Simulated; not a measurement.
# Li4In4S7Se, r2SCAN: a self-consistent calculation at fixed positions

Program: an electronic-structure code (development build), plane waves with its own PAW datasets. The cell is a crystal's, with a point defect. It was generated, and needn't be a real material.

## Input

Lengths are in Å, energies in eV and positions fractional. Keys for the starting density, mixing and convergence are left out.

```yaml
crystal:
  lattice:
    - [6.425176, -0.085581, 0.107019]
    - [-0.091041, 6.697926, 0.065141]
    - [0.133072, 0.076141, 8.497243]
  atoms:
    - { symbol: Li, position: [0.575072, 0.085729, 0.39182] }
    - { symbol: Li, position: [0.569946, 0.59706, 0.118773] }
    - { symbol: Li, position: [0.073118, 0.903513, 0.611045] }
    - { symbol: Li, position: [0.062576, 0.417857, 0.881509] }
    - { symbol: In, position: [0.050147, 0.419599, 0.377231] }
    - { symbol: In, position: [0.074259, 0.922235, 0.130402] }
    - { symbol: In, position: [0.554488, 0.574995, 0.624415] }
    - { symbol: In, position: [0.555348, 0.078523, 0.868536] }
    - { symbol: S, position: [0.189445, 0.593983, 0.123667] }
    - { symbol: Se, position: [0.193236, 0.084329, 0.365873] }
    - { symbol: S, position: [0.689385, 0.417446, 0.872545] }
    - { symbol: S, position: [0.682703, 0.911958, 0.632129] }
    - { symbol: S, position: [0.675435, 0.420984, 0.373184] }
    - { symbol: S, position: [0.69066, 0.912194, 0.128602] }
    - { symbol: S, position: [0.185113, 0.573838, 0.629344] }
    - { symbol: S, position: [0.190231, 0.087562, 0.866567] }
kpoints:
  mp_grid: { grid: [3, 3, 2], shift: [0.5, 0.5, 0.0] }
magnetization:
  spin_polarized: false
scf:
  occupations: { method: fermi_dirac, width: 0.011 }
  lower_state_search: "off"
hamiltonian:
  pseudopotentials: { kind: paw }
  xc: r2scan
basis:
  ecutwfc: 500
```

## Result

- Free energy: -35103.6286 eV per cell, -2193.9768 eV per atom (its zero depends on the PAW datasets)
- Energy extrapolated to zero smearing: -35103.6286 eV per cell
- Valence electrons: 122
- k-points at the start of the run: 10
- Spin: not polarised

Electrons near each atom are the smooth valence density's integral over a sphere (radii in Å: Li 1.40, In 1.40, S 1.32, Se 1.40). The spheres may overlap, only waves up to 11 Å⁻¹ are summed, and the values aren't ionic charges.

| Atom | Electrons |
|---|---|
| Li 1 | 2.85 |
| Li 2 | 2.89 |
| Li 3 | 2.81 |
| Li 4 | 2.83 |
| In 5 | 11.51 |
| In 6 | 11.62 |
| In 7 | 11.56 |
| In 8 | 11.56 |
| S 9 | 5.42 |
| Se 10 | 15.28 |
| S 11 | 5.40 |
| S 12 | 5.45 |
| S 13 | 5.41 |
| S 14 | 5.37 |
| S 15 | 5.42 |
| S 16 | 5.42 |

Long-wave Fourier components of the smooth valence density, as its integral over the cell times exp(-iG·r), in electrons:

| h k l | d, Å | Re | Im |
|---|---|---|---|
| 0 0 1 | 8.493 | -7.15 | -6.85 |
| 0 1 0 | 6.695 | 7.92 | -4.56 |
| 1 0 0 | 6.421 | 2.36 | -9.92 |
| 0 1 1 | 5.308 | 11.9 | -2.79 |
| 0 1 -1 | 5.209 | 17.0 | 10.3 |
| 1 0 1 | 5.204 | -16.8 | -19.2 |
| 1 0 -1 | 5.043 | 12.4 | 28.9 |
| 1 -1 0 | 4.699 | 6.32 | -6.91 |
| 1 1 0 | 4.572 | -1.74 | -10.5 |
| 0 0 2 | 4.246 | -2.77 | 8.86 |
| 1 -1 1 | 4.130 | -13.1 | -10.6 |
| 1 -1 -1 | 4.094 | -2.85 | 0.51 |
| 1 1 1 | 4.089 | -4.11 | 13.5 |
| 1 1 -1 | 3.966 | 11.8 | 13.5 |

This state isn't known to be the ground state.
